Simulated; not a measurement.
# LiCdP, a composed functional: a self-consistent calculation at fixed positions

Program: an electronic-structure code (development build), plane waves with its own PAW datasets. The cell is a known structure type with other elements put in, at an estimated volume. It was generated, and needn't be a real material.

## Input

Lengths are in Å, energies in eV and positions fractional. Keys for the starting density, mixing and convergence are left out.

```yaml
crystal:
  lattice:
    - [0.0, 3.113033, 3.113033]
    - [3.113033, 0.0, 3.113033]
    - [3.113033, 3.113033, 0.0]
  atoms:
    - { symbol: Li, position: [0.75, 0.75, 0.75] }
    - { symbol: Cd, position: [0.25, 0.25, 0.25] }
    - { symbol: P, position: [0.0, 0.0, 0.0] }
kpoints:
  mp_grid: { grid: [5, 5, 5], shift: [0.0, 0.0, 0.0] }
magnetization:
  spin_polarized: false
scf:
  occupations: { method: fermi_dirac }
  lower_state_search: "off"
hamiltonian:
  pseudopotentials: { kind: paw }
  xc: { exchange: r2scan, correlation: pbe }
basis:
  ecutwfc: 500
```

## Result

- Free energy: -9233.9950 eV per cell, -3077.9983 eV per atom (its zero depends on the PAW datasets)
- Energy extrapolated to zero smearing: -9233.9950 eV per cell
- Valence electrons: 28
- k-points at the start of the run: 10
- Spin: not polarised

Electrons near each atom are the smooth valence density's integral over a sphere (radii in Å: Li 1.40, Cd 1.40, P 1.39). The spheres may overlap, only waves up to 11 Å⁻¹ are summed, and the values aren't ionic charges.

| Atom | Electrons |
|---|---|
| Li 1 | 2.62 |
| Cd 2 | 18.70 |
| P 3 | 4.51 |

Long-wave Fourier components of the smooth valence density, as its integral over the cell times exp(-iG·r), in electrons:

| h k l | d, Å | Re | Im |
|---|---|---|---|
| 0 0 1 | 3.595 | 2.57 | -12.9 |
| 0 1 0 | 3.595 | 2.57 | -12.9 |
| 1 0 0 | 3.595 | 2.57 | -12.9 |
| 1 1 1 | 3.595 | 2.57 | 12.9 |
| 0 1 1 | 3.113 | -13.7 | 0.00 |
| 1 0 1 | 3.113 | -13.7 | 0.00 |
| 1 1 0 | 3.113 | -13.7 | 0.00 |
| 0 1 -1 | 2.201 | 12.4 | 0.00 |
| 1 0 -1 | 2.201 | 12.4 | 0.00 |
| 1 1 2 | 2.201 | 12.4 | 0.00 |
| 1 2 1 | 2.201 | 12.4 | 0.00 |
| 1 -1 0 | 2.201 | 12.4 | 0.00 |
| 2 1 1 | 2.201 | 12.4 | 0.00 |
| 0 1 2 | 1.877 | 0.05 | 7.10 |

This state isn't known to be the ground state.
